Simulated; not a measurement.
# F6KRb2Bi, r2SCAN: a self-consistent calculation at fixed positions

Program: an electronic-structure code (development build), plane waves with its own PAW datasets. The cell matches entry 1525837 of the Crystallography Open Database, at 0.985 times its volume per atom.

## Input

Lengths are in Å, energies in eV and positions fractional. Keys for the starting density, mixing and convergence are left out.

```yaml
crystal:
  lattice:
    - [0.0, 4.661586, 4.661586]
    - [4.661586, 0.0, 4.661586]
    - [4.661586, 4.661586, 0.0]
  atoms:
    - { symbol: F, position: [0.765, 0.235, 0.235] }
    - { symbol: F, position: [0.235, 0.765, 0.235] }
    - { symbol: F, position: [0.235, 0.765, 0.765] }
    - { symbol: F, position: [0.765, 0.235, 0.765] }
    - { symbol: F, position: [0.235, 0.235, 0.765] }
    - { symbol: F, position: [0.765, 0.765, 0.235] }
    - { symbol: K, position: [0.5, 0.5, 0.5] }
    - { symbol: Rb, position: [0.25, 0.25, 0.25] }
    - { symbol: Rb, position: [0.75, 0.75, 0.75] }
    - { symbol: Bi, position: [0.0, 0.0, 0.0] }
kpoints:
  mp_grid: { grid: [4, 4, 4], shift: [0.0, 0.0, 0.0] }
magnetization:
  spin_polarized: false
scf:
  occupations: { method: fermi_dirac, width: 0.0128 }
  lower_state_search: "off"
hamiltonian:
  pseudopotentials: { kind: paw }
  xc: r2scan
basis:
  ecutwfc: 500
```

## Result

- Free energy: -25378.4923 eV per cell, -2537.8492 eV per atom (its zero depends on the PAW datasets)
- Energy extrapolated to zero smearing: -25378.4923 eV per cell
- Valence electrons: 84
- k-points at the start of the run: 8
- Spin: not polarised

Electrons near each atom are the smooth valence density's integral over a sphere (radii in Å: F 0.96, K 1.40, Rb 1.40, Bi 1.40). The spheres may overlap, only waves up to 11 Å⁻¹ are summed, and the values aren't ionic charges.

| Atom | Electrons |
|---|---|
| F 1 | 6.73 |
| F 2 | 6.73 |
| F 3 | 6.73 |
| F 4 | 6.73 |
| F 5 | 6.73 |
| F 6 | 6.73 |
| K 7 | 7.96 |
| Rb 8 | 7.43 |
| Rb 9 | 7.43 |
| Bi 10 | 12.78 |

Long-wave Fourier components of the smooth valence density, as its integral over the cell times exp(-iG·r), in electrons:

| h k l | d, Å | Re | Im |
|---|---|---|---|
| 0 0 1 | 5.383 | 8.14 | 0.00 |
| 0 1 0 | 5.383 | 8.14 | 0.00 |
| 1 0 0 | 5.383 | 8.14 | 0.00 |
| 1 1 1 | 5.383 | 8.14 | 0.00 |
| 0 1 1 | 4.662 | 18.5 | 0.00 |
| 1 0 1 | 4.662 | 18.5 | 0.00 |
| 1 1 0 | 4.662 | 18.5 | 0.00 |
| 0 1 -1 | 3.296 | 12.2 | 0.00 |
| 1 0 -1 | 3.296 | 12.2 | 0.00 |
| 1 1 2 | 3.296 | 12.2 | 0.00 |
| 1 -1 0 | 3.296 | 12.2 | 0.00 |
| 1 2 1 | 3.296 | 12.2 | 0.00 |
| 2 1 1 | 3.296 | 12.2 | 0.00 |
| 1 1 -1 | 2.811 | 1.60 | 0.00 |

This state isn't known to be the ground state.
